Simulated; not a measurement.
# V4F16Ca4, PBE +U: a self-consistent calculation at fixed positions

Program: an electronic-structure code (development build), plane waves with its own PAW datasets. The cell is a known structure type with other elements put in, at an estimated volume. It was generated, and needn't be a real material.

## Input

Lengths are in Å, energies in eV and positions fractional. Keys for the starting density, mixing and convergence are left out.

```yaml
crystal:
  lattice:
    - [0.0, 5.353986, 0.0]
    - [10.707972, 0.0, 0.0]
    - [2.676993, 2.676993, -5.538051]
  atoms:
    - { symbol: V, position: [0.0, 0.0, 0.0], spin: 2.0 }
    - { symbol: V, position: [0.0, 0.5, 0.0], spin: 2.0 }
    - { symbol: V, position: [0.75, 0.125, 0.5], spin: -2.0 }
    - { symbol: V, position: [0.75, 0.625, 0.5], spin: -2.0 }
    - { symbol: F, position: [0.252, 0.1785, 0.816] }
    - { symbol: F, position: [0.252, 0.6785, 0.816] }
    - { symbol: F, position: [0.107, 0.091, 0.316] }
    - { symbol: F, position: [0.107, 0.591, 0.316] }
    - { symbol: F, position: [0.932, 0.4135, 0.816] }
    - { symbol: F, position: [0.932, 0.9135, 0.816] }
    - { symbol: F, position: [0.577, 0.251, 0.316] }
    - { symbol: F, position: [0.577, 0.751, 0.316] }
    - { symbol: F, position: [0.498, 0.4465, 0.684] }
    - { symbol: F, position: [0.498, 0.9465, 0.684] }
    - { symbol: F, position: [0.643, 0.034, 0.184] }
    - { symbol: F, position: [0.643, 0.534, 0.184] }
    - { symbol: F, position: [0.818, 0.2115, 0.684] }
    - { symbol: F, position: [0.818, 0.7115, 0.684] }
    - { symbol: F, position: [0.173, 0.374, 0.184] }
    - { symbol: F, position: [0.173, 0.874, 0.184] }
    - { symbol: Ca, position: [0.5, 0.25, 0.0] }
    - { symbol: Ca, position: [0.5, 0.75, 0.0] }
    - { symbol: Ca, position: [0.25, 0.375, 0.5] }
    - { symbol: Ca, position: [0.25, 0.875, 0.5] }
kpoints:
  mp_grid: { grid: [4, 2, 3], shift: [0.0, 0.5, 0.0] }
magnetization:
  spin_polarized: true
scf:
  occupations: { method: fermi_dirac }
hamiltonian:
  pseudopotentials: { kind: paw }
  xc: pbe
  hubbard:
    sites: [{ species: V, l: d, u_eff: 4.19 }]
    projectors: all-electron-ortho-atomic
basis:
  ecutwfc: 420
```

## Result

- Free energy: -31873.1819 eV per cell, -1328.0492 eV per atom (its zero depends on the PAW datasets)
- Energy extrapolated to zero smearing: -31873.1819 eV per cell
- Valence electrons: 204
- k-points at the start of the run: 12
- Spin: collinear

Electrons near each atom are the smooth valence density's integral over a sphere (radii in Å: V 1.40, F 0.96, Ca 1.40). The spheres may overlap, only waves up to 11 Å⁻¹ are summed, and the values aren't ionic charges. The spin moments are the program's own, from other spheres that don't overlap.

| Atom | Electrons | Spin moment, μB |
|---|---|---|
| V 1 | 12.52 | 2.13 |
| V 2 | 12.52 | 2.13 |
| V 3 | 12.52 | -2.13 |
| V 4 | 12.52 | -2.13 |
| F 5 | 6.77 | 0.02 |
| F 6 | 6.77 | 0.02 |
| F 7 | 6.77 | -0.02 |
| F 8 | 6.77 | -0.02 |
| F 9 | 6.77 | 0.02 |
| F 10 | 6.77 | 0.02 |
| F 11 | 6.77 | -0.02 |
| F 12 | 6.77 | -0.02 |
| F 13 | 6.76 | -0.02 |
| F 14 | 6.76 | -0.02 |
| F 15 | 6.76 | 0.02 |
| F 16 | 6.76 | 0.02 |
| F 17 | 6.76 | -0.02 |
| F 18 | 6.76 | -0.02 |
| F 19 | 6.76 | 0.02 |
| F 20 | 6.76 | 0.02 |
| Ca 21 | 8.49 | 0.00 |
| Ca 22 | 8.49 | 0.00 |
| Ca 23 | 8.49 | 0.00 |
| Ca 24 | 8.49 | 0.00 |

Long-wave Fourier components of the smooth valence density, as its integral over the cell times exp(-iG·r), in electrons:

| h k l | d, Å | Re | Im |
|---|---|---|---|
| 0 2 0 | 4.820 | 6.66 | -6.63 |
| 0 2 1 | 4.820 | 6.66 | 6.63 |
| 1 0 0 | 4.820 | 6.63 | 6.66 |
| 1 0 1 | 4.820 | 6.63 | -6.66 |
| 1 2 1 | 3.786 | -0.18 | 0.00 |
| 1 -2 0 | 3.786 | 0.18 | 0.00 |
| 1 2 0 | 3.125 | 55.8 | 0.12 |
| 1 2 2 | 3.125 | 55.8 | -0.12 |
| 1 -2 1 | 3.125 | 55.8 | -0.12 |
| 1 -2 -1 | 3.125 | 55.8 | 0.12 |
| 0 2 2 | 3.039 | 17.7 | -17.9 |
| 0 2 -1 | 3.039 | 17.7 | 17.9 |
| 1 0 2 | 3.039 | 17.9 | 17.7 |
| 1 0 -1 | 3.039 | 17.9 | -17.7 |

This state isn't known to be the ground state.
